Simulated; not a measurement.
# Pt2Pb2, r2SCAN: a self-consistent calculation at fixed positions

Program: an electronic-structure code (development build), plane waves with its own PAW datasets. The cell is strained, with displaced atoms. It was generated, and needn't be a real material.

## Input

Lengths are in Å, energies in eV and positions fractional. Keys for the starting density, mixing and convergence are left out.

```yaml
crystal:
  lattice:
    - [4.131341, 0.010521, -0.000545]
    - [-2.056559, 3.593821, -0.002121]
    - [-0.0007, -0.003548, 5.365163]
  atoms:
    - { symbol: Pt, position: [0.370909, 0.649085, 0.178812] }
    - { symbol: Pt, position: [0.69591, 0.409053, 0.76698] }
    - { symbol: Pb, position: [0.963274, 0.002788, 0.982678] }
    - { symbol: Pb, position: [0.967267, 0.044063, 0.466867] }
kpoints:
  mp_grid: { grid: [5, 5, 4], shift: [0.5, 0.0, 0.5] }
magnetization:
  spin_polarized: false
scf:
  occupations: { method: fermi_dirac }
  lower_state_search: "off"
hamiltonian:
  pseudopotentials: { kind: paw }
  xc: r2scan
basis:
  ecutwfc: 500
```

## Result

- Free energy: -48911.8587 eV per cell, -12227.9647 eV per atom (its zero depends on the PAW datasets)
- Energy extrapolated to zero smearing: -48911.8330 eV per cell
- Valence electrons: 64
- k-points at the start of the run: 50
- Spin: not polarised

Electrons near each atom are the smooth valence density's integral over a sphere (radii in Å: Pt 1.40, Pb 1.40). The spheres may overlap, only waves up to 11 Å⁻¹ are summed, and the values aren't ionic charges.

| Atom | Electrons |
|---|---|
| Pt 1 | 17.34 |
| Pt 2 | 17.22 |
| Pb 3 | 12.73 |
| Pb 4 | 12.33 |

Long-wave Fourier components of the smooth valence density, as its integral over the cell times exp(-iG·r), in electrons:

| h k l | d, Å | Re | Im |
|---|---|---|---|
| 0 0 1 | 5.365 | 8.38 | 0.32 |
| 0 1 0 | 3.599 | -0.85 | 0.80 |
| 1 0 0 | 3.591 | 4.27 | 6.55 |
| 1 -1 0 | 3.575 | 11.2 | 6.36 |
| 0 1 -1 | 2.991 | -16.7 | 9.01 |
| 0 1 1 | 2.987 | 9.95 | 1.04 |
| 1 0 -1 | 2.985 | 13.6 | -4.61 |
| 1 0 1 | 2.983 | -20.7 | 0.41 |
| 1 -1 1 | 2.976 | 20.3 | 0.55 |
| 1 -1 -1 | 2.975 | -21.0 | 3.32 |
| 0 0 2 | 2.683 | -3.14 | -1.45 |
| 0 1 -2 | 2.152 | 11.6 | -6.08 |
| 1 0 -2 | 2.150 | 20.6 | -7.71 |
| 0 1 2 | 2.150 | 23.5 | 3.83 |

This state isn't known to be the ground state.
